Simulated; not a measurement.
# Ba2Sb2Pt2, r2SCAN: a self-consistent calculation at fixed positions

Program: an electronic-structure code (development build), plane waves with its own PAW datasets. The cell is a known structure type with other elements put in, at an estimated volume. It was generated, and needn't be a real material.

## Input

Lengths are in Å, energies in eV and positions fractional. Keys for the starting density, mixing and convergence are left out.

```yaml
crystal:
  lattice:
    - [5.013049, 0.0, 0.0]
    - [-2.506525, 4.341432, 0.0]
    - [0.0, 0.0, 9.225353]
  atoms:
    - { symbol: Ba, position: [0.0, 0.0, 0.0] }
    - { symbol: Ba, position: [0.0, 0.0, 0.5] }
    - { symbol: Sb, position: [0.6667, 0.3333, 0.25] }
    - { symbol: Sb, position: [0.3334, 0.6667, 0.75] }
    - { symbol: Pt, position: [0.3333, 0.6667, 0.25] }
    - { symbol: Pt, position: [0.6666, 0.3333, 0.75] }
kpoints:
  mp_grid: { grid: [4, 4, 2], shift: [0.0, 0.0, 0.5] }
magnetization:
  spin_polarized: false
scf:
  occupations: { method: gaussian, width: 0.0966 }
  lower_state_search: "off"
hamiltonian:
  pseudopotentials: { kind: paw }
  xc: r2scan
basis:
  ecutwfc: 500
```

## Result

- Free energy: -50005.8561 eV per cell, -8334.3093 eV per atom (its zero depends on the PAW datasets)
- Energy extrapolated to zero smearing: -50005.8289 eV per cell
- Valence electrons: 86
- k-points at the start of the run: 7
- Spin: not polarised

Electrons near each atom are the smooth valence density's integral over a sphere (radii in Å: Ba 1.40, Sb 1.40, Pt 1.40). The spheres may overlap, only waves up to 11 Å⁻¹ are summed, and the values aren't ionic charges.

| Atom | Electrons |
|---|---|
| Ba 1 | 7.32 |
| Ba 2 | 7.32 |
| Sb 3 | 13.06 |
| Sb 4 | 13.06 |
| Pt 5 | 16.80 |
| Pt 6 | 16.80 |

Long-wave Fourier components of the smooth valence density, as the integral over the cell of the density times exp(-iG·r), in electrons:

| h k l | d, Å | Re | Im |
|---|---|---|---|
| 0 0 2 | 4.613 | -40.3 | 0.00 |
| 0 1 0 | 4.341 | -14.3 | 0.00 |
| 1 0 0 | 4.341 | -14.3 | 0.00 |
| 1 -1 0 | 4.341 | -14.3 | 0.00 |
| 0 1 1 | 3.928 | 4.51 | 0.00 |
| 0 1 -1 | 3.928 | -4.51 | 0.00 |
| 1 0 1 | 3.928 | -4.51 | -0.01 |
| 1 0 -1 | 3.928 | 4.51 | 0.01 |
| 1 -1 1 | 3.928 | 4.51 | 0.01 |
| 1 -1 -1 | 3.928 | -4.51 | -0.01 |
| 0 1 2 | 3.161 | 28.0 | 0.00 |
| 0 1 -2 | 3.161 | 28.0 | 0.00 |
| 1 0 2 | 3.161 | 28.0 | 0.00 |
| 1 0 -2 | 3.161 | 28.0 | 0.00 |

This state isn't known to be the ground state.
